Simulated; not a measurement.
# TeCu2Na2O6, PBE: a self-consistent calculation at fixed positions

Program: an electronic-structure code (development build), plane waves with its own PAW datasets. The cell matches entry 4309206 of the Crystallography Open Database, at 1.041 times its volume per atom.

## Input

Lengths are in Å, energies in eV and positions fractional. Keys for the starting density, mixing and convergence are left out.

```yaml
crystal:
  lattice:
    - [2.891166, 4.395652, 0.0]
    - [2.891166, -4.395652, 0.0]
    - [2.422582, 0.0, -5.50835]
  atoms:
    - { symbol: Te, position: [0.0, 0.0, 0.0] }
    - { symbol: Cu, position: [0.66475, 0.33525, 0.0] }
    - { symbol: Cu, position: [0.33525, 0.66475, 0.0] }
    - { symbol: Na, position: [0.18392, 0.81608, 0.5] }
    - { symbol: Na, position: [0.81608, 0.18392, 0.5] }
    - { symbol: O, position: [0.3568, 0.0304, 0.7879] }
    - { symbol: O, position: [0.9696, 0.6432, 0.2121] }
    - { symbol: O, position: [0.6432, 0.9696, 0.2121] }
    - { symbol: O, position: [0.0304, 0.3568, 0.7879] }
    - { symbol: O, position: [0.7574, 0.7574, 0.836] }
    - { symbol: O, position: [0.2426, 0.2426, 0.164] }
kpoints:
  mp_grid: { grid: [4, 4, 3], shift: [0.0, 0.0, 0.0] }
magnetization:
  spin_polarized: false
scf:
  occupations: { method: cold, width: 0.2077 }
  lower_state_search: "off"
hamiltonian:
  pseudopotentials: { kind: paw }
  xc: pbe
basis:
  ecutwfc: 420
```

## Result

- Free energy: -26604.5279 eV per cell, -2418.5934 eV per atom (its zero depends on the PAW datasets)
- Energy extrapolated to zero smearing: -26604.5217 eV per cell
- Valence electrons: 108
- k-points at the start of the run: 17
- Spin: not polarised

Electrons near each atom are the smooth valence density's integral over a sphere (radii in Å: Te 1.40, Cu 1.40, Na 1.40, O 0.95). The spheres may overlap, only waves up to 11 Å⁻¹ are summed, and the values aren't ionic charges.

| Atom | Electrons |
|---|---|
| Te 1 | 15.08 |
| Cu 2 | 18.80 |
| Cu 3 | 18.80 |
| Na 4 | 8.39 |
| Na 5 | 8.39 |
| O 6 | 5.69 |
| O 7 | 5.69 |
| O 8 | 5.69 |
| O 9 | 5.69 |
| O 10 | 5.68 |
| O 11 | 5.68 |

Long-wave Fourier components of the smooth valence density, as its integral over the cell times exp(-iG·r), in electrons:

| h k l | d, Å | Re | Im |
|---|---|---|---|
| 0 0 1 | 5.508 | 42.5 | 0.00 |
| 0 1 0 | 4.535 | 5.49 | 0.00 |
| 1 0 0 | 4.535 | 5.49 | 0.00 |
| 1 -1 0 | 4.396 | -13.5 | 0.00 |
| 0 1 1 | 4.304 | -9.00 | 0.00 |
| 1 0 1 | 4.304 | -9.00 | 0.00 |
| 1 -1 1 | 3.436 | 7.74 | 0.00 |
| 1 -1 -1 | 3.436 | 7.74 | 0.00 |
| 0 1 -1 | 3.026 | -10.9 | 0.00 |
| 1 0 -1 | 3.026 | -10.9 | 0.00 |
| 1 1 1 | 2.881 | 26.8 | 0.00 |
| 0 1 2 | 2.826 | -7.14 | 0.00 |
| 1 0 2 | 2.826 | -7.14 | 0.00 |
| 0 0 2 | 2.754 | 30.1 | 0.00 |

This state isn't known to be the ground state.
